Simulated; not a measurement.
# LaO3H6, r2SCAN: a self-consistent calculation at fixed positions

Program: an electronic-structure code (development build), plane waves with its own PAW datasets. The system is an isolated atom, molecule or cluster in a periodic box.

## Input

Lengths are in Å, energies in eV and positions fractional. Keys for the starting density, mixing and convergence are left out.

```yaml
crystal:
  lattice:
    - [12.907129, 0.0, 0.0]
    - [0.0, 13.976023, 0.0]
    - [0.0, 0.0, 14.500355]
  atoms:
    - { symbol: La, position: [0.405260537, 0.519685532, 0.466464248], spin: 1.0 }
    - { symbol: O, position: [0.431007891, 0.451477371, 0.635708194] }
    - { symbol: H, position: [0.479365879, 0.40765595, 0.658387499] }
    - { symbol: H, position: [0.38075163, 0.462106864, 0.692770545] }
    - { symbol: O, position: [0.400456477, 0.36821897, 0.349166968] }
    - { symbol: H, position: [0.452033512, 0.319802135, 0.34236381] }
    - { symbol: H, position: [0.341859474, 0.357034185, 0.307229455] }
    - { symbol: O, position: [0.584167575, 0.614674618, 0.426306404] }
    - { symbol: H, position: [0.658140526, 0.590077916, 0.42426421] }
    - { symbol: H, position: [0.5834353, 0.680197865, 0.409076156] }
kpoints:
  mp_grid: { grid: [1, 1, 1], shift: [0.0, 0.0, 0.0] }
magnetization:
  spin_polarized: true
scf:
  occupations: { method: fermi_dirac }
hamiltonian:
  pseudopotentials: { kind: paw }
  xc: r2scan
basis:
  ecutwfc: 500
```

## Result

- Free energy: -8062.9776 eV per cell, -806.2978 eV per atom (its zero depends on the PAW datasets)
- Energy extrapolated to zero smearing: -8062.9433 eV per cell
- Valence electrons: 35
- k-points at the start of the run: 1
- Spin: collinear
- Total spin moment of the cell: about 1.0 μB

Electrons near each atom are the smooth valence density's integral over a sphere (radii in Å: La 1.40, O 0.95, H 0.66). The spheres may overlap, only waves up to 11 Å⁻¹ are summed, and the values aren't ionic charges. The spin moments are the program's own, from other spheres that don't overlap.

| Atom | Electrons | Spin moment, μB |
|---|---|---|
| La 1 | 8.12 | 0.28 |
| O 2 | 5.95 | 0.00 |
| H 3 | 1.14 | 0.00 |
| H 4 | 0.83 | 0.00 |
| O 5 | 6.00 | 0.00 |
| H 6 | 1.07 | 0.00 |
| H 7 | 1.00 | 0.00 |
| O 8 | 5.97 | 0.00 |
| H 9 | 0.92 | 0.00 |
| H 10 | 1.09 | 0.00 |

Long-wave Fourier components of the smooth valence density, as its integral over the cell times exp(-iG·r), in electrons:

| h k l | d, Å | Re | Im |
|---|---|---|---|
| 0 0 1 | 14.500 | -26.4 | -6.14 |
| 0 1 0 | 13.976 | -28.4 | -1.78 |
| 1 0 0 | 12.907 | -28.0 | -9.44 |
| 0 1 1 | 10.063 | 21.5 | 2.00 |
| 0 1 -1 | 10.063 | 22.0 | -4.09 |
| 1 0 1 | 9.641 | 20.6 | 10.4 |
| 1 0 -1 | 9.641 | 21.6 | 1.84 |
| 1 1 0 | 9.482 | 16.6 | 9.86 |
| 1 -1 0 | 9.482 | 29.0 | 6.80 |
| 1 1 1 | 7.936 | -13.8 | -3.85 |
| 1 1 -1 | 7.936 | -13.1 | -6.15 |
| 1 -1 1 | 7.936 | -21.6 | -11.4 |
| 1 -1 -1 | 7.936 | -21.3 | -1.59 |
| 0 0 2 | 7.250 | 8.08 | 9.37 |

This state isn't known to be the ground state.
